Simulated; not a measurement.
# CdSnNa2S4, PBE: a self-consistent calculation at fixed positions

Program: an electronic-structure code (development build), plane waves with its own PAW datasets. The cell is strained, with displaced atoms. It was generated, and needn't be a real material.

## Input

Lengths are in Å, energies in eV and positions fractional. Keys for the starting density, mixing and convergence are left out.

```yaml
crystal:
  lattice:
    - [4.60494, 4.6279, 0.055372]
    - [4.594734, -4.617843, -0.002424]
    - [4.580202, -0.023649, -4.553475]
  atoms:
    - { symbol: Cd, position: [0.007514, 0.987565, 0.51881] }
    - { symbol: Sn, position: [0.23959, 0.744489, 0.011413] }
    - { symbol: Na, position: [0.804773, 0.213424, 0.997475] }
    - { symbol: Na, position: [0.547861, 0.496897, 0.474405] }
    - { symbol: S, position: [0.618341, 0.844316, 0.967958] }
    - { symbol: S, position: [0.16245, 0.382248, 0.976901] }
    - { symbol: S, position: [0.359192, 0.069557, 0.519854] }
    - { symbol: S, position: [0.924909, 0.683341, 0.440494] }
kpoints:
  mp_grid: { grid: [4, 4, 4], shift: [0.0, 0.0, 0.5] }
magnetization:
  spin_polarized: false
scf:
  occupations: { method: fermi_dirac }
  lower_state_search: "off"
hamiltonian:
  pseudopotentials: { kind: paw }
  xc: pbe
basis:
  ecutwfc: 420
```

## Result

- Free energy: -20865.2243 eV per cell, -2608.1530 eV per atom (its zero depends on the PAW datasets)
- Energy extrapolated to zero smearing: -20865.2242 eV per cell
- Valence electrons: 76
- k-points at the start of the run: 32
- Spin: not polarised

Electrons near each atom are the smooth valence density's integral over a sphere (radii in Å: Cd 1.40, Sn 1.40, Na 1.40, S 1.32). The spheres may overlap, only waves up to 11 Å⁻¹ are summed, and the values aren't ionic charges.

| Atom | Electrons |
|---|---|
| Cd 1 | 18.94 |
| Sn 2 | 12.37 |
| Na 3 | 8.32 |
| Na 4 | 8.37 |
| S 5 | 5.43 |
| S 6 | 5.30 |
| S 7 | 5.40 |
| S 8 | 5.46 |

Long-wave Fourier components of the smooth valence density, as the integral over the cell of the density times exp(-iG·r), in electrons:

| h k l | d, Å | Re | Im |
|---|---|---|---|
| 1 0 0 | 5.356 | 13.3 | -4.72 |
| 0 1 1 | 5.313 | -9.00 | 5.57 |
| 0 1 0 | 5.304 | 12.2 | 7.80 |
| 1 0 1 | 5.276 | -7.39 | -3.52 |
| 1 -1 0 | 4.623 | 7.24 | -0.58 |
| 1 1 1 | 4.600 | -5.95 | 0.74 |
| 0 0 1 | 4.580 | -5.57 | 0.52 |
| 1 -1 -1 | 3.274 | -31.2 | 18.0 |
| 2 0 1 | 3.264 | -34.7 | -2.15 |
| 1 1 0 | 3.262 | 25.1 | -0.68 |
| 0 2 1 | 3.257 | -38.0 | 6.00 |
| 1 -1 1 | 3.233 | -35.0 | 20.0 |
| 1 1 2 | 3.229 | 24.5 | -6.17 |
| 2 -1 0 | 2.798 | 1.45 | 4.36 |

This state isn't known to be the ground state.
